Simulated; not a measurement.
# Li2AgSn, HSE06 with spin-orbit coupling: a self-consistent calculation at fixed positions

Program: an electronic-structure code (development build), plane waves with its own PAW datasets. The cell is strained, with displaced atoms. It was generated, and needn't be a real material.

## Input

Lengths are in Å, energies in eV and positions fractional. Keys for the starting density, mixing and convergence are left out.

```yaml
crystal:
  lattice:
    - [0.006577, 3.257241, 3.270728]
    - [3.258515, 0.006474, 3.270831]
    - [3.257684, 3.256512, 0.007306]
  atoms:
    - { symbol: Li, position: [0.498798, 0.505931, 0.499757] }
    - { symbol: Ag, position: [0.756337, 0.759467, 0.74889] }
    - { symbol: Li, position: [0.266314, 0.237432, 0.244882] }
    - { symbol: Sn, position: [0.006531, 0.991487, 0.999634] }
kpoints:
  mp_grid: { grid: [3, 3, 3], shift: [0, 0, 0] }
magnetization:
  noncollinear: true
  spin_orbit: true
scf:
  occupations: { method: gaussian, width: 0.1731 }
hamiltonian:
  pseudopotentials: { kind: paw_fr }
  xc: hse06
basis:
  ecutwfc: 420
```

## Result

The hybrid ran on the mesh above. Its free energy and density were then corrected to a 5×5×5 mesh, by adding the change that a PBE run showed between the two meshes.

- Free energy: -14030.2638 eV per cell, -3507.5659 eV per atom (its zero depends on the PAW datasets)
- Valence electrons: 39
- k-points at the start of the run: 14
- Spin: spinor wavefunctions, with every site's spin moment under 0.01 μB

Electrons near each atom are the smooth valence density's integral over a sphere (radii in Å: Li 1.40, Ag 1.40, Sn 1.40). The spheres may overlap, only waves up to 11 Å⁻¹ are summed, and the values aren't ionic charges.

| Atom | Electrons |
|---|---|
| Li 1 | 2.67 |
| Ag 2 | 18.17 |
| Li 3 | 2.75 |
| Sn 4 | 12.32 |

Long-wave Fourier components of the smooth valence density, as the integral over the cell of the density times exp(-iG·r), in electrons:

| h k l | d, Å | Re | Im |
|---|---|---|---|
| 1 1 1 | 3.770 | 6.25 | -12.2 |
| 0 1 0 | 3.760 | 8.62 | 13.0 |
| 1 0 0 | 3.760 | 7.94 | 12.0 |
| 0 0 1 | 3.759 | 7.56 | 12.4 |
| 1 1 0 | 3.267 | -4.58 | 1.42 |
| 0 1 1 | 3.255 | -4.63 | 0.90 |
| 1 0 1 | 3.254 | -4.64 | 0.26 |
| 1 2 1 | 2.308 | 19.2 | -1.05 |
| 2 1 1 | 2.308 | 19.2 | -1.66 |
| 1 0 -1 | 2.303 | 19.3 | -0.94 |
| 1 1 2 | 2.303 | 19.2 | -0.72 |
| 0 1 -1 | 2.303 | 19.3 | -0.33 |
| 1 -1 0 | 2.299 | 19.2 | -0.60 |
| 2 2 1 | 1.972 | 5.15 | 6.76 |

This state isn't known to be the ground state.
